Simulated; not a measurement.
# Ca2Ti2N4, PBE: a self-consistent calculation at fixed positions

Program: an electronic-structure code (development build), plane waves with its own PAW datasets. The cell is strained, with displaced atoms. It was generated, and needn't be a real material.

## Input

Lengths are in Å, energies in eV and positions fractional. Keys for the starting density, mixing and convergence are left out.

```yaml
crystal:
  lattice:
    - [3.85065, 0.143795, 0.001687]
    - [0.132004, 3.681664, 0.1474]
    - [0.003232, 0.307673, 7.507743]
  atoms:
    - { symbol: Ca, position: [0.069191, 0.014971, 0.853114] }
    - { symbol: Ca, position: [0.566538, 0.487836, 0.167466] }
    - { symbol: Ti, position: [0.090536, 0.971622, 0.41903] }
    - { symbol: Ti, position: [0.600242, 0.482299, 0.587414] }
    - { symbol: "N", position: [0.573674, 0.056265, 0.469215] }
    - { symbol: "N", position: [0.088946, 0.492809, 0.516583] }
    - { symbol: "N", position: [0.125094, 0.011011, 0.164321] }
    - { symbol: "N", position: [0.65133, 0.510208, 0.831933] }
kpoints:
  mp_grid: { grid: [5, 5, 3], shift: [0.5, 0.5, 0.0] }
magnetization:
  spin_polarized: false
scf:
  occupations: { method: fermi_dirac }
  lower_state_search: "off"
hamiltonian:
  pseudopotentials: { kind: paw }
  xc: pbe
basis:
  ecutwfc: 420
```

## Result

- Free energy: -10179.0704 eV per cell, -1272.3838 eV per atom (its zero depends on the PAW datasets)
- Energy extrapolated to zero smearing: -10179.0703 eV per cell
- Valence electrons: 64
- k-points at the start of the run: 38
- Spin: not polarised

Electrons near each atom are the smooth valence density's integral over a sphere (radii in Å: Ca 1.40, Ti 1.40, N 1.02). The spheres may overlap, only waves up to 11 Å⁻¹ are summed, and the values aren't ionic charges.

| Atom | Electrons |
|---|---|
| Ca 1 | 8.59 |
| Ca 2 | 8.52 |
| Ti 3 | 12.19 |
| Ti 4 | 12.16 |
| N 5 | 5.07 |
| N 6 | 5.09 |
| N 7 | 4.81 |
| N 8 | 4.83 |

Long-wave Fourier components of the smooth valence density, as its integral over the cell times exp(-iG·r), in electrons:

| h k l | d, Å | Re | Im |
|---|---|---|---|
| 0 0 1 | 7.489 | -13.5 | -0.63 |
| 1 0 0 | 3.843 | 0.60 | 0.45 |
| 0 0 2 | 3.745 | 6.69 | 0.94 |
| 0 1 0 | 3.665 | -0.33 | -2.15 |
| 1 0 -1 | 3.424 | 5.56 | 0.41 |
| 1 0 1 | 3.414 | -4.23 | -0.64 |
| 0 1 1 | 3.402 | 1.43 | -5.12 |
| 0 1 -1 | 3.192 | 0.42 | 5.61 |
| 1 1 0 | 2.755 | 20.4 | -11.6 |
| 0 1 2 | 2.732 | -0.04 | 16.8 |
| 1 0 -2 | 2.687 | -3.85 | -14.0 |
| 1 0 2 | 2.677 | 6.87 | 11.7 |
| 1 1 1 | 2.636 | 3.13 | -4.56 |
| 1 -1 0 | 2.560 | 16.8 | -14.9 |

This state isn't known to be the ground state.
